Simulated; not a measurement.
# Y2C4, PBE: a self-consistent calculation at fixed positions

Program: an electronic-structure code (development build), plane waves with its own PAW datasets. The cell is disordered. It was generated, and needn't be a real material.

## Input

Lengths are in Å, energies in eV and positions fractional. Keys for the starting density, mixing and convergence are left out.

```yaml
crystal:
  lattice:
    - [4.609667, 1.248159, -0.873849]
    - [0.070466, 4.219234, -0.130867]
    - [-0.278877, 0.035656, 4.901587]
  atoms:
    - { symbol: "Y", position: [0.694391, 0.479366, 0.447948] }
    - { symbol: "Y", position: [0.175069, 0.8102, 0.848113] }
    - { symbol: C, position: [0.731251, 0.039837, 0.073337] }
    - { symbol: C, position: [0.126474, 0.645342, 0.332653] }
    - { symbol: C, position: [0.560299, 0.031012, 0.692913] }
    - { symbol: C, position: [0.37811, 0.077652, 0.299511] }
kpoints:
  mp_grid: { grid: [4, 5, 4], shift: [0.0, 0.0, 0.0] }
magnetization:
  spin_polarized: false
scf:
  occupations: { method: fermi_dirac }
  lower_state_search: "off"
hamiltonian:
  pseudopotentials: { kind: paw }
  xc: pbe
basis:
  ecutwfc: 420
```

## Result

- Free energy: -8692.1343 eV per cell, -1448.6890 eV per atom (its zero depends on the PAW datasets)
- Energy extrapolated to zero smearing: -8692.0815 eV per cell
- Valence electrons: 38
- k-points at the start of the run: 42
- Spin: not polarised

Electrons near each atom are the smooth valence density's integral over a sphere (radii in Å: Y 1.40, C 1.06). The spheres may overlap, only waves up to 11 Å⁻¹ are summed, and the values aren't ionic charges.

| Atom | Electrons |
|---|---|
| Y 1 | 8.97 |
| Y 2 | 8.90 |
| C 3 | 3.31 |
| C 4 | 3.35 |
| C 5 | 3.53 |
| C 6 | 3.31 |

Long-wave Fourier components of the smooth valence density, as its integral over the cell times exp(-iG·r), in electrons:

| h k l | d, Å | Re | Im |
|---|---|---|---|
| 0 0 1 | 4.772 | -3.80 | -0.53 |
| 1 0 0 | 4.533 | -2.54 | 0.19 |
| 0 1 0 | 4.051 | 2.24 | 5.35 |
| 1 0 -1 | 3.755 | 0.83 | -6.41 |
| 1 1 0 | 3.557 | 5.02 | 1.22 |
| 0 1 1 | 3.155 | 4.11 | 6.65 |
| 1 1 -1 | 3.075 | 3.02 | 1.99 |
| 0 1 -1 | 3.025 | 11.0 | -1.45 |
| 1 0 1 | 2.959 | 5.91 | -3.70 |
| 1 -1 0 | 2.671 | -7.38 | -7.85 |
| 1 1 1 | 2.671 | 1.21 | 7.31 |
| 1 -1 -1 | 2.516 | -1.35 | 5.76 |
| 0 0 2 | 2.386 | -0.60 | 5.68 |
| 1 0 -2 | 2.350 | -4.15 | 3.73 |

This state isn't known to be the ground state.
